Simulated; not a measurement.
# CsClO4F, r2SCAN: a self-consistent calculation at fixed positions

Program: an electronic-structure code (development build), plane waves with its own PAW datasets. The cell is a crystal's, with a point defect. It was generated, and needn't be a real material.

## Input

Lengths are in Å, energies in eV and positions fractional. Keys for the starting density, mixing and convergence are left out.

```yaml
crystal:
  lattice:
    - [0.005176, 4.20503, 4.163567]
    - [4.189186, 0.0481, 4.120644]
    - [4.164578, 4.137498, 0.072707]
  atoms:
    - { symbol: Cs, position: [0.489131, 0.530559, 0.500137] }
    - { symbol: Cl, position: [0.978881, 0.009426, 0.007365] }
    - { symbol: O, position: [0.103966, 0.14107, 0.125252] }
    - { symbol: O, position: [0.661198, 0.107233, 0.103381] }
    - { symbol: O, position: [0.115494, 0.143554, 0.616398] }
    - { symbol: O, position: [0.151172, 0.638574, 0.069432] }
    - { symbol: F, position: [0.376236, 0.756432, 0.923744] }
kpoints:
  mp_grid: { grid: [4, 4, 4], shift: [0.0, 0.0, 0.0] }
magnetization:
  spin_polarized: false
scf:
  occupations: { method: fermi_dirac, width: 0.0646 }
  lower_state_search: "off"
hamiltonian:
  pseudopotentials: { kind: paw }
  xc: r2scan
basis:
  ecutwfc: 500
```

## Result

- Free energy: -9838.4160 eV per cell, -1405.4880 eV per atom (its zero depends on the PAW datasets)
- Energy extrapolated to zero smearing: -9838.3908 eV per cell
- Valence electrons: 47
- k-points at the start of the run: 36
- Spin: not polarised

Electrons near each atom are the smooth valence density's integral over a sphere (radii in Å: Cs 1.40, Cl 1.28, O 0.95, F 0.96). The spheres may overlap, only waves up to 11 Å⁻¹ are summed, and the values aren't ionic charges.

| Atom | Electrons |
|---|---|
| Cs 1 | 6.68 |
| Cl 2 | 7.38 |
| O 3 | 5.44 |
| O 4 | 5.72 |
| O 5 | 5.43 |
| O 6 | 5.57 |
| F 7 | 6.72 |

Long-wave Fourier components of the smooth valence density, as its integral over the cell times exp(-iG·r), in electrons:

| h k l | d, Å | Re | Im |
|---|---|---|---|
| 1 1 1 | 4.832 | 12.3 | 6.46 |
| 1 0 0 | 4.823 | 3.38 | -10.8 |
| 0 1 0 | 4.756 | 7.25 | -0.86 |
| 0 0 1 | 4.719 | 13.5 | -2.96 |
| 0 1 1 | 4.174 | 6.37 | 3.93 |
| 1 0 1 | 4.146 | 8.83 | -4.79 |
| 1 1 0 | 4.104 | 14.9 | -5.20 |
| 2 1 1 | 2.959 | 0.99 | -1.67 |
| 1 -1 0 | 2.949 | 2.04 | 8.47 |
| 1 2 1 | 2.937 | 7.66 | 4.14 |
| 1 1 2 | 2.934 | 10.1 | 2.32 |
| 1 0 -1 | 2.916 | 0.18 | -0.80 |
| 0 1 -1 | 2.877 | 8.58 | 5.91 |
| 2 0 1 | 2.521 | -7.51 | -0.23 |

This state isn't known to be the ground state.
